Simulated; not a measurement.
# Zn2W2O8, PBE: a self-consistent calculation at fixed positions

Program: an electronic-structure code (development build), plane waves with its own PAW datasets. The cell matches entry 1567216 of the Crystallography Open Database, at 1.000 times its volume per atom.

## Input

Lengths are in Å, energies in eV and positions fractional. Keys for the starting density, mixing and convergence are left out.

```yaml
crystal:
  lattice:
    - [4.69482, 0.0, 0.0]
    - [0.0, 5.72249, 0.0]
    - [-0.05441, 0.0, 4.92855]
  atoms:
    - { symbol: Zn, position: [0.5, 0.68733, 0.25] }
    - { symbol: Zn, position: [0.5, 0.31267, 0.75] }
    - { symbol: W, position: [0.0, 0.18063, 0.25] }
    - { symbol: W, position: [0.0, 0.81937, 0.75] }
    - { symbol: O, position: [0.24389, 0.35643, 0.38851] }
    - { symbol: O, position: [0.75611, 0.35643, 0.11149] }
    - { symbol: O, position: [0.75611, 0.64357, 0.61149] }
    - { symbol: O, position: [0.24389, 0.64357, 0.88851] }
    - { symbol: O, position: [0.1995, 0.89387, 0.47628] }
    - { symbol: O, position: [0.8005, 0.89387, 0.02372] }
    - { symbol: O, position: [0.8005, 0.10613, 0.52372] }
    - { symbol: O, position: [0.1995, 0.10613, 0.97628] }
kpoints:
  mp_grid: { grid: [4, 3, 4], shift: [0.0, 0.0, 0.5] }
magnetization:
  spin_polarized: false
scf:
  occupations: { method: fermi_dirac, width: 0.0245 }
  lower_state_search: "off"
hamiltonian:
  pseudopotentials: { kind: paw }
  xc: pbe
basis:
  ecutwfc: 420
```

## Result

- Free energy: -31944.7354 eV per cell, -2662.0613 eV per atom (its zero depends on the PAW datasets)
- Energy extrapolated to zero smearing: -31944.7354 eV per cell
- Valence electrons: 100
- k-points at the start of the run: 16
- Spin: not polarised

Electrons near each atom are the smooth valence density's integral over a sphere (radii in Å: Zn 1.40, W 1.40, O 0.95). The spheres may overlap, only waves up to 11 Å⁻¹ are summed, and the values aren't ionic charges.

| Atom | Electrons |
|---|---|
| Zn 1 | 11.05 |
| Zn 2 | 11.05 |
| W 3 | 15.55 |
| W 4 | 15.55 |
| O 5 | 5.94 |
| O 6 | 5.94 |
| O 7 | 5.94 |
| O 8 | 5.94 |
| O 9 | 5.98 |
| O 10 | 5.98 |
| O 11 | 5.98 |
| O 12 | 5.98 |

Long-wave Fourier components of the smooth valence density, as its integral over the cell times exp(-iG·r), in electrons:

| h k l | d, Å | Re | Im |
|---|---|---|---|
| 0 1 0 | 5.723 | 5.12 | 0.00 |
| 1 0 0 | 4.694 | 7.95 | 0.00 |
| 0 1 1 | 3.734 | -7.21 | 0.00 |
| 0 1 -1 | 3.734 | 7.21 | 0.00 |
| 1 1 0 | 3.630 | 18.5 | 0.00 |
| 1 -1 0 | 3.630 | 18.5 | 0.00 |
| 1 1 -1 | 2.934 | 28.0 | 0.00 |
| 1 -1 -1 | 2.934 | -28.0 | 0.00 |
| 1 1 1 | 2.911 | -27.4 | 0.00 |
| 1 -1 1 | 2.911 | 27.4 | 0.00 |
| 0 2 0 | 2.861 | -20.4 | 0.00 |
| 0 2 1 | 2.474 | -7.40 | 0.00 |
| 0 2 -1 | 2.474 | 7.40 | 0.00 |
| 0 0 2 | 2.464 | -8.70 | 0.00 |

This state isn't known to be the ground state.
